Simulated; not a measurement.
# F6CaPb, PBE: a self-consistent calculation at fixed positions

Program: an electronic-structure code (development build), plane waves with its own PAW datasets. The cell is strained, with displaced atoms. It was generated, and needn't be a real material.

## Input

Lengths are in Å, energies in eV and positions fractional. Keys for the starting density, mixing and convergence are left out.

```yaml
crystal:
  lattice:
    - [-0.009882, 4.246945, 4.215319]
    - [4.213549, -0.00551, 4.210946]
    - [4.209624, 4.238647, -0.001584]
  atoms:
    - { symbol: F, position: [0.743892, 0.240257, 0.259405] }
    - { symbol: F, position: [0.255869, 0.734065, 0.267624] }
    - { symbol: F, position: [0.245024, 0.748382, 0.754694] }
    - { symbol: F, position: [0.745686, 0.238965, 0.757687] }
    - { symbol: F, position: [0.260333, 0.242848, 0.752806] }
    - { symbol: F, position: [0.750439, 0.751165, 0.247375] }
    - { symbol: Ca, position: [0.497417, 0.505657, 0.500342] }
    - { symbol: Pb, position: [0.003364, 0.987294, 0.001746] }
kpoints:
  mp_grid: { grid: [4, 4, 4], shift: [0.5, 0.5, 0.0] }
magnetization:
  spin_polarized: false
scf:
  occupations: { method: fermi_dirac, width: 0.1105 }
  lower_state_search: "off"
hamiltonian:
  pseudopotentials: { kind: paw }
  xc: pbe
basis:
  ecutwfc: 420
```

## Result

- Free energy: -18577.5303 eV per cell, -2322.1913 eV per atom (its zero depends on the PAW datasets)
- Energy extrapolated to zero smearing: -18577.5303 eV per cell
- Valence electrons: 66
- k-points at the start of the run: 32
- Spin: not polarised

Electrons near each atom are the smooth valence density's integral over a sphere (radii in Å: F 0.96, Ca 1.40, Pb 1.40). The spheres may overlap, only waves up to 11 Å⁻¹ are summed, and the values aren't ionic charges.

| Atom | Electrons |
|---|---|
| F 1 | 6.68 |
| F 2 | 6.70 |
| F 3 | 6.72 |
| F 4 | 6.69 |
| F 5 | 6.69 |
| F 6 | 6.72 |
| Ca 7 | 9.03 |
| Pb 8 | 12.01 |

Long-wave Fourier components of the smooth valence density, as its integral over the cell times exp(-iG·r), in electrons:

| h k l | d, Å | Re | Im |
|---|---|---|---|
| 1 0 0 | 4.888 | 1.87 | -0.31 |
| 0 1 0 | 4.881 | 3.19 | 1.04 |
| 0 0 1 | 4.875 | 2.36 | -0.07 |
| 1 1 1 | 4.872 | 2.00 | 0.61 |
| 1 0 1 | 4.245 | 29.1 | 0.31 |
| 0 1 1 | 4.216 | 29.0 | 0.78 |
| 1 1 0 | 4.214 | 28.9 | 2.50 |
| 1 -1 0 | 2.997 | 1.98 | -0.03 |
| 2 1 1 | 2.992 | 2.02 | 1.42 |
| 0 1 -1 | 2.990 | 2.08 | -0.67 |
| 1 1 2 | 2.987 | 2.03 | 1.02 |
| 1 0 -1 | 2.983 | 2.00 | 0.34 |
| 1 2 1 | 2.978 | 1.91 | 0.81 |
| 2 0 1 | 2.560 | 1.59 | -0.51 |

This state isn't known to be the ground state.
